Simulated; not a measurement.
# In2Ce4Ge4, PBE: a self-consistent calculation at fixed positions

Program: an electronic-structure code (development build), plane waves with its own PAW datasets. The cell is strained, with displaced atoms. It was generated, and needn't be a real material.

## Input

Lengths are in Å, energies in eV and positions fractional. Keys for the starting density, mixing and convergence are left out.

```yaml
crystal:
  lattice:
    - [7.670635, -0.043127, 0.000574]
    - [-0.043127, 7.737873, -0.008138]
    - [0.000333, -0.004714, 4.494674]
  symmetry: { detect: false, time_reversal: true }
  atoms:
    - { symbol: In, position: [0.018149, 0.994928, 0.013827] }
    - { symbol: In, position: [0.509179, 0.503482, 0.030943] }
    - { symbol: Ce, position: [0.171696, 0.66337, 0.496316], spin: 1.0 }
    - { symbol: Ce, position: [0.331147, 0.185937, 0.487735], spin: 1.0 }
    - { symbol: Ce, position: [0.807981, 0.311944, 0.49786], spin: 1.0 }
    - { symbol: Ce, position: [0.685651, 0.824954, 0.481839], spin: 1.0 }
    - { symbol: Ge, position: [0.378078, 0.884306, 0.981262] }
    - { symbol: Ge, position: [0.117661, 0.374005, 0.986972] }
    - { symbol: Ge, position: [0.609702, 0.129917, 0.970404] }
    - { symbol: Ge, position: [0.878577, 0.615251, 0.005299] }
kpoints:
  mp_grid: { grid: [3, 3, 4], shift: [0.5, 0.0, 0.0] }
magnetization:
  spin_polarized: true
scf:
  occupations: { method: fermi_dirac, width: 0.0193 }
  lower_state_search: "off"
hamiltonian:
  pseudopotentials: { kind: paw }
  xc: pbe
basis:
  ecutwfc: 420
```

## Result

- Free energy: -54683.9922 eV per cell, -5468.3992 eV per atom (its zero depends on the PAW datasets)
- Energy extrapolated to zero smearing: -54683.9773 eV per cell
- Valence electrons: 130
- k-points at the start of the run: 19
- Spin: collinear
- Total spin moment of the cell: about 3.5 μB

Electrons near each atom are the smooth valence density's integral over a sphere (radii in Å: In 1.40, Ce 1.40, Ge 1.40). The spheres may overlap, only waves up to 11 Å⁻¹ are summed, and the values aren't ionic charges. The spin moments are the program's own, from other spheres that don't overlap.

| Atom | Electrons | Spin moment, μB |
|---|---|---|
| In 1 | 11.41 | -0.01 |
| In 2 | 11.43 | -0.01 |
| Ce 3 | 9.31 | 0.81 |
| Ce 4 | 9.32 | 0.75 |
| Ce 5 | 9.29 | 0.78 |
| Ce 6 | 9.28 | 0.84 |
| Ge 7 | 12.92 | -0.02 |
| Ge 8 | 12.93 | -0.02 |
| Ge 9 | 12.98 | -0.02 |
| Ge 10 | 12.94 | -0.02 |

Long-wave Fourier components of the smooth valence density, as its integral over the cell times exp(-iG·r), in electrons:

| h k l | d, Å | Re | Im |
|---|---|---|---|
| 0 1 0 | 7.737 | -0.79 | -1.87 |
| 1 0 0 | 7.670 | -0.99 | -0.17 |
| 1 -1 0 | 5.478 | -11.1 | -3.95 |
| 1 1 0 | 5.417 | -11.4 | 0.20 |
| 0 0 1 | 4.495 | 35.8 | -0.41 |
| 0 1 -1 | 3.890 | -1.69 | -2.55 |
| 0 1 1 | 3.883 | 1.97 | 2.58 |
| 1 0 1 | 3.878 | 0.92 | -2.33 |
| 1 0 -1 | 3.878 | -0.42 | -0.93 |
| 0 2 0 | 3.869 | 4.17 | -0.43 |
| 2 0 0 | 3.835 | 5.83 | -3.12 |
| 1 -1 1 | 3.478 | -1.82 | -9.24 |
| 1 -1 -1 | 3.472 | 0.02 | 2.83 |
| 1 -2 0 | 3.470 | -11.4 | -2.83 |

This state isn't known to be the ground state. An open f shell has many self-consistent states, and a run often ends in a higher one.
